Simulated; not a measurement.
# Ho2Rh6B2, PBE: a self-consistent calculation at fixed positions

Program: an electronic-structure code (development build), plane waves with its own PAW datasets. The cell is strained, with displaced atoms. It was generated, and needn't be a real material.

## Input

Lengths are in Å, energies in eV and positions fractional. Keys for the starting density, mixing and convergence are left out.

```yaml
crystal:
  lattice:
    - [8.137239, -0.056239, -0.042946]
    - [-0.02812, 4.042485, -0.000203]
    - [-0.021473, -0.000203, 4.073346]
  atoms:
    - { symbol: Ho, position: [0.003553, 0.98042, 0.999198] }
    - { symbol: Ho, position: [0.511767, 0.975192, 0.010715] }
    - { symbol: Rh, position: [0.985419, 0.469343, 0.498001] }
    - { symbol: Rh, position: [0.51506, 0.479756, 0.445428] }
    - { symbol: Rh, position: [0.244812, 0.00436, 0.481554] }
    - { symbol: Rh, position: [0.745755, 0.005983, 0.52064] }
    - { symbol: Rh, position: [0.231943, 0.492473, 0.969324] }
    - { symbol: Rh, position: [0.751913, 0.49464, 0.047358] }
    - { symbol: B, position: [0.243487, 0.502745, 0.515502] }
    - { symbol: B, position: [0.754759, 0.549279, 0.501073] }
kpoints:
  mp_grid: { grid: [3, 5, 5], shift: [0.5, 0.5, 0.0] }
magnetization:
  spin_polarized: false
scf:
  occupations: { method: fermi_dirac }
  lower_state_search: "off"
hamiltonian:
  pseudopotentials: { kind: paw }
  xc: pbe
basis:
  ecutwfc: 420
```

## Result

- Free energy: -61366.5878 eV per cell, -6136.6588 eV per atom (its zero depends on the PAW datasets)
- Energy extrapolated to zero smearing: -61365.7955 eV per cell
- Valence electrons: 150
- k-points at the start of the run: 38
- Spin: not polarised

Electrons near each atom are the smooth valence density's integral over a sphere (radii in Å: Ho 1.40, Rh 1.40, B 1.15). The spheres may overlap, only waves up to 11 Å⁻¹ are summed, and the values aren't ionic charges.

| Atom | Electrons |
|---|---|
| Ho 1 | 19.26 |
| Ho 2 | 19.24 |
| Rh 3 | 16.79 |
| Rh 4 | 16.68 |
| Rh 5 | 16.64 |
| Rh 6 | 16.81 |
| Rh 7 | 16.71 |
| Rh 8 | 16.83 |
| B 9 | 3.71 |
| B 10 | 4.27 |

Long-wave Fourier components of the smooth valence density, as its integral over the cell times exp(-iG·r), in electrons:

| h k l | d, Å | Re | Im |
|---|---|---|---|
| 1 0 0 | 8.136 | 2.33 | 4.06 |
| 0 0 1 | 4.073 | 2.34 | -6.54 |
| 2 0 0 | 4.068 | 1.99 | -7.43 |
| 0 1 0 | 4.042 | 2.39 | -0.92 |
| 1 0 -1 | 3.658 | -2.98 | -6.97 |
| 1 -1 0 | 3.640 | -1.00 | -0.18 |
| 1 0 1 | 3.627 | 4.32 | 3.52 |
| 1 1 0 | 3.600 | -1.70 | -2.83 |
| 2 0 -1 | 2.894 | 9.99 | 0.16 |
| 2 -1 0 | 2.888 | 7.81 | -2.99 |
| 0 1 -1 | 2.869 | 8.14 | 2.45 |
| 0 1 1 | 2.869 | 7.49 | 10.0 |
| 2 0 1 | 2.863 | 9.43 | -6.92 |
| 2 1 0 | 2.848 | 8.38 | -0.11 |

This state isn't known to be the ground state.
